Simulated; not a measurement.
# VTa, HSE06: a self-consistent calculation at fixed positions

Program: an electronic-structure code (development build), plane waves with its own PAW datasets. The cell is a known structure type with other elements put in, at an estimated volume. It was generated, and needn't be a real material.

## Input

Lengths are in Å, energies in eV and positions fractional. Keys for the starting density, mixing and convergence are left out.

```yaml
crystal:
  lattice:
    - [3.195427, 0.0, 0.0]
    - [0.0, 3.195427, 0.0]
    - [0.0, 0.0, 3.195427]
  atoms:
    - { symbol: V, position: [0.0, 0.0, 0.0], spin: 2.0 }
    - { symbol: Ta, position: [0.5, 0.5, 0.5] }
kpoints:
  mp_grid: { grid: [6, 6, 6], shift: [0, 0, 0] }
magnetization:
  spin_polarized: true
scf:
  occupations: { method: methfessel_paxton, width: 0.0156 }
hamiltonian:
  pseudopotentials: { kind: paw }
  xc: hse06
basis:
  ecutwfc: 420
```

## Result

- Free energy: -12843.8322 eV per cell, -6421.9161 eV per atom (its zero depends on the PAW datasets)
- Energy extrapolated to zero smearing: -12843.8322 eV per cell
- Valence electrons: 26
- k-points at the start of the run: 20
- Spin: collinear
- Total spin moment of the cell: about 2.0 μB

Electrons near each atom are the smooth valence density's integral over a sphere (radii in Å: V 1.40, Ta 1.40). The spheres may overlap, only waves up to 11 Å⁻¹ are summed, and the values aren't ionic charges. The spin moments are the program's own, from other spheres that don't overlap.

| Atom | Electrons | Spin moment, μB |
|---|---|---|
| V 1 | 12.39 | 1.78 |
| Ta 2 | 11.23 | -0.10 |

Long-wave Fourier components of the smooth valence density, as its integral over the cell times exp(-iG·r), in electrons:

| h k l | d, Å | Re | Im |
|---|---|---|---|
| 0 0 1 | 3.195 | 1.72 | 0.00 |
| 0 1 0 | 3.195 | 1.72 | 0.00 |
| 1 0 0 | 3.195 | 1.72 | 0.00 |
| 0 1 1 | 2.260 | 10.7 | 0.00 |
| 0 1 -1 | 2.260 | 10.7 | 0.00 |
| 1 0 1 | 2.260 | 10.7 | 0.00 |
| 1 0 -1 | 2.260 | 10.7 | 0.00 |
| 1 1 0 | 2.260 | 10.7 | 0.00 |
| 1 -1 0 | 2.260 | 10.7 | 0.00 |
| 1 1 1 | 1.845 | 2.26 | 0.00 |
| 1 1 -1 | 1.845 | 2.26 | 0.00 |
| 1 -1 1 | 1.845 | 2.26 | 0.00 |
| 1 -1 -1 | 1.845 | 2.26 | 0.00 |
| 0 0 2 | 1.598 | 6.14 | 0.00 |

This state isn't known to be the ground state.
